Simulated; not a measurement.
# Ba2CuBrP2, PBE: a self-consistent calculation at fixed positions

Program: an electronic-structure code (development build), plane waves with its own PAW datasets. The cell is a known structure type with other elements put in, at an estimated volume. It was generated, and needn't be a real material.

## Input

Lengths are in Å, energies in eV and positions fractional. Keys for the starting density, mixing and convergence are left out.

```yaml
crystal:
  lattice:
    - [4.539175, 0.0, 0.0]
    - [-2.269587, 3.931046, 0.0]
    - [-2.269587, 1.310349, 10.397011]
  atoms:
    - { symbol: Ba, position: [0.7475, 0.2525, 0.2425] }
    - { symbol: Ba, position: [0.2525, 0.7475, 0.7575] }
    - { symbol: Cu, position: [0.5, 0.5, 0.5] }
    - { symbol: Br, position: [0.0, 0.0, 0.0] }
    - { symbol: P, position: [0.439, 0.561, 0.317] }
    - { symbol: P, position: [0.561, 0.439, 0.683] }
kpoints:
  mp_grid: { grid: [5, 5, 2], shift: [0.0, 0.0, 0.0] }
magnetization:
  spin_polarized: false
scf:
  occupations: { method: cold, width: 0.0118 }
  lower_state_search: "off"
hamiltonian:
  pseudopotentials: { kind: paw }
  xc: pbe
basis:
  ecutwfc: 420
```

## Result

- Free energy: -22820.4006 eV per cell, -3803.4001 eV per atom (its zero depends on the PAW datasets)
- Energy extrapolated to zero smearing: -22820.4005 eV per cell
- Valence electrons: 56
- k-points at the start of the run: 18
- Spin: not polarised

Electrons near each atom are the smooth valence density's integral over a sphere (radii in Å: Ba 1.40, Cu 1.40, Br 1.40, P 1.39). The spheres may overlap, only waves up to 11 Å⁻¹ are summed, and the values aren't ionic charges.

| Atom | Electrons |
|---|---|
| Ba 1 | 7.52 |
| Ba 2 | 7.52 |
| Cu 3 | 19.34 |
| Br 4 | 6.06 |
| P 5 | 5.22 |
| P 6 | 5.22 |

Long-wave Fourier components of the smooth valence density, as its integral over the cell times exp(-iG·r), in electrons:

| h k l | d, Å | Re | Im |
|---|---|---|---|
| 0 0 1 | 10.397 | -14.9 | 0.00 |
| 0 0 2 | 5.199 | 4.34 | 0.00 |
| 1 -1 -1 | 3.900 | -17.3 | 0.00 |
| 0 1 0 | 3.900 | -17.3 | 0.00 |
| 1 0 0 | 3.900 | -17.3 | 0.00 |
| 0 1 1 | 3.812 | 14.3 | 0.00 |
| 1 -1 0 | 3.812 | 14.2 | 0.00 |
| 1 0 -1 | 3.812 | 14.3 | 0.00 |
| 1 -1 -2 | 3.510 | 28.1 | 0.00 |
| 0 1 -1 | 3.510 | 28.1 | 0.00 |
| 1 0 1 | 3.510 | 28.1 | 0.00 |
| 0 0 3 | 3.466 | -8.36 | 0.00 |
| 0 1 2 | 3.326 | -10.8 | 0.00 |
| 1 0 -2 | 3.326 | -10.8 | 0.00 |

This state isn't known to be the ground state.
